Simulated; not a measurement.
# O6Ti2Co2, a composed functional: a self-consistent calculation at fixed positions

Program: an electronic-structure code (development build), plane waves with its own PAW datasets. The cell matches entry 2310633 of the Crystallography Open Database, at 0.980 times its volume per atom.

## Input

Lengths are in Å, energies in eV and positions fractional. Keys for the starting density, mixing and convergence are left out.

```yaml
crystal:
  lattice:
    - [2.322828, -4.462115, 0.0]
    - [0.0, 2.835651, -4.155131]
    - [5.447239, 0.0, 0.0]
  atoms:
    - { symbol: O, position: [0.823, 0.779, 0.735] }
    - { symbol: O, position: [0.486, 0.044, 0.735] }
    - { symbol: O, position: [0.221, 0.442, 0.735] }
    - { symbol: O, position: [0.177, 0.221, 0.265] }
    - { symbol: O, position: [0.514, 0.956, 0.265] }
    - { symbol: O, position: [0.779, 0.558, 0.265] }
    - { symbol: Ti, position: [0.707, 0.8535, 0.4395] }
    - { symbol: Ti, position: [0.293, 0.1465, 0.5605] }
    - { symbol: Co, position: [0.2902, 0.6451, 0.0647] }
    - { symbol: Co, position: [0.7098, 0.3549, 0.9353] }
kpoints:
  mp_grid: { grid: [5, 4, 4], shift: [0.0, 0.5, 0.0] }
magnetization:
  spin_polarized: false
scf:
  occupations: { method: fermi_dirac, width: 0.0405 }
  lower_state_search: "off"
hamiltonian:
  pseudopotentials: { kind: paw }
  xc: { exchange: slater, correlation: lda }
basis:
  ecutwfc: 420
```

## Result

- Free energy: -18362.0299 eV per cell, -1836.2030 eV per atom (its zero depends on the PAW datasets)
- Energy extrapolated to zero smearing: -18362.0011 eV per cell
- Valence electrons: 94
- k-points at the start of the run: 40
- Spin: not polarised

Electrons near each atom are the smooth valence density's integral over a sphere (radii in Å: O 0.95, Ti 1.40, Co 1.39). The spheres may overlap, only waves up to 11 Å⁻¹ are summed, and the values aren't ionic charges.

| Atom | Electrons |
|---|---|
| O 1 | 5.70 |
| O 2 | 5.70 |
| O 3 | 5.70 |
| O 4 | 5.70 |
| O 5 | 5.70 |
| O 6 | 5.70 |
| Ti 7 | 12.28 |
| Ti 8 | 12.28 |
| Co 9 | 16.62 |
| Co 10 | 16.62 |

Long-wave Fourier components of the smooth valence density, as its integral over the cell times exp(-iG·r), in electrons:

| h k l | d, Å | Re | Im |
|---|---|---|---|
| 0 0 1 | 4.608 | 6.62 | 0.00 |
| 0 1 0 | 4.155 | -4.54 | 0.00 |
| 1 0 1 | 4.155 | -4.54 | 0.00 |
| 1 -1 0 | 4.155 | -4.54 | 0.00 |
| 0 1 1 | 3.686 | -14.9 | 0.00 |
| 1 0 0 | 3.686 | -14.9 | 0.00 |
| 1 -1 1 | 3.686 | -14.9 | 0.00 |
| 0 1 -1 | 2.708 | -29.3 | 0.00 |
| 1 0 2 | 2.708 | -29.3 | 0.00 |
| 1 -1 -1 | 2.708 | -29.3 | 0.00 |
| 1 1 1 | 2.515 | 24.0 | 0.00 |
| 1 -2 0 | 2.515 | 24.0 | 0.00 |
| 2 -1 1 | 2.515 | 24.0 | 0.00 |
| 1 0 -1 | 2.334 | 1.03 | 0.00 |

This state isn't known to be the ground state.
